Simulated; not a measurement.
# Hg2Se2, r2SCAN: a self-consistent calculation at fixed positions

Program: an electronic-structure code (development build), plane waves with its own PAW datasets. The cell is a known structure type with other elements put in, at an estimated volume. It was generated, and needn't be a real material.

## Input

Lengths are in Å, energies in eV and positions fractional. Keys for the starting density, mixing and convergence are left out.

```yaml
crystal:
  lattice:
    - [4.641527, 0.0, 0.0]
    - [0.0, 4.641527, 0.0]
    - [0.0, 0.0, 4.027706]
  atoms:
    - { symbol: Hg, position: [0.0, 0.0, 0.0] }
    - { symbol: Se, position: [0.0, 0.5, 0.5] }
    - { symbol: Se, position: [0.5, 0.0, 0.5] }
    - { symbol: Hg, position: [0.5, 0.5, 0.0] }
kpoints:
  mp_grid: { grid: [4, 4, 5], shift: [0.0, 0.0, 0.5] }
magnetization:
  spin_polarized: false
scf:
  occupations: { method: fermi_dirac }
  lower_state_search: "off"
hamiltonian:
  pseudopotentials: { kind: paw }
  xc: r2scan
basis:
  ecutwfc: 500
```

## Result

- Free energy: -38610.3657 eV per cell, -9652.5914 eV per atom (its zero depends on the PAW datasets)
- Energy extrapolated to zero smearing: -38610.3147 eV per cell
- Valence electrons: 72
- k-points at the start of the run: 18
- Spin: not polarised

Electrons near each atom are the smooth valence density's integral over a sphere (radii in Å: Hg 1.40, Se 1.40). The spheres may overlap, only waves up to 11 Å⁻¹ are summed, and the values aren't ionic charges.

| Atom | Electrons |
|---|---|
| Hg 1 | 18.47 |
| Se 2 | 14.83 |
| Se 3 | 14.83 |
| Hg 4 | 18.47 |

Long-wave Fourier components of the smooth valence density, as the integral over the cell of the density times exp(-iG·r), in electrons:

| h k l | d, Å | Re | Im |
|---|---|---|---|
| 0 0 1 | 4.028 | 4.91 | 0.00 |
| 1 1 0 | 3.282 | 3.85 | 0.00 |
| 1 -1 0 | 3.282 | 3.85 | 0.00 |
| 1 1 1 | 2.544 | 40.7 | 0.00 |
| 1 1 -1 | 2.544 | 40.7 | 0.00 |
| 1 -1 1 | 2.544 | 40.7 | 0.00 |
| 1 -1 -1 | 2.544 | 40.7 | 0.00 |
| 0 2 0 | 2.321 | 37.1 | 0.00 |
| 2 0 0 | 2.321 | 37.1 | 0.00 |
| 0 0 2 | 2.014 | 31.3 | 0.00 |
| 0 2 1 | 2.011 | 0.18 | 0.00 |
| 0 2 -1 | 2.011 | 0.18 | 0.00 |
| 2 0 1 | 2.011 | 0.18 | 0.00 |
| 2 0 -1 | 2.011 | 0.18 | 0.00 |

This state isn't known to be the ground state.
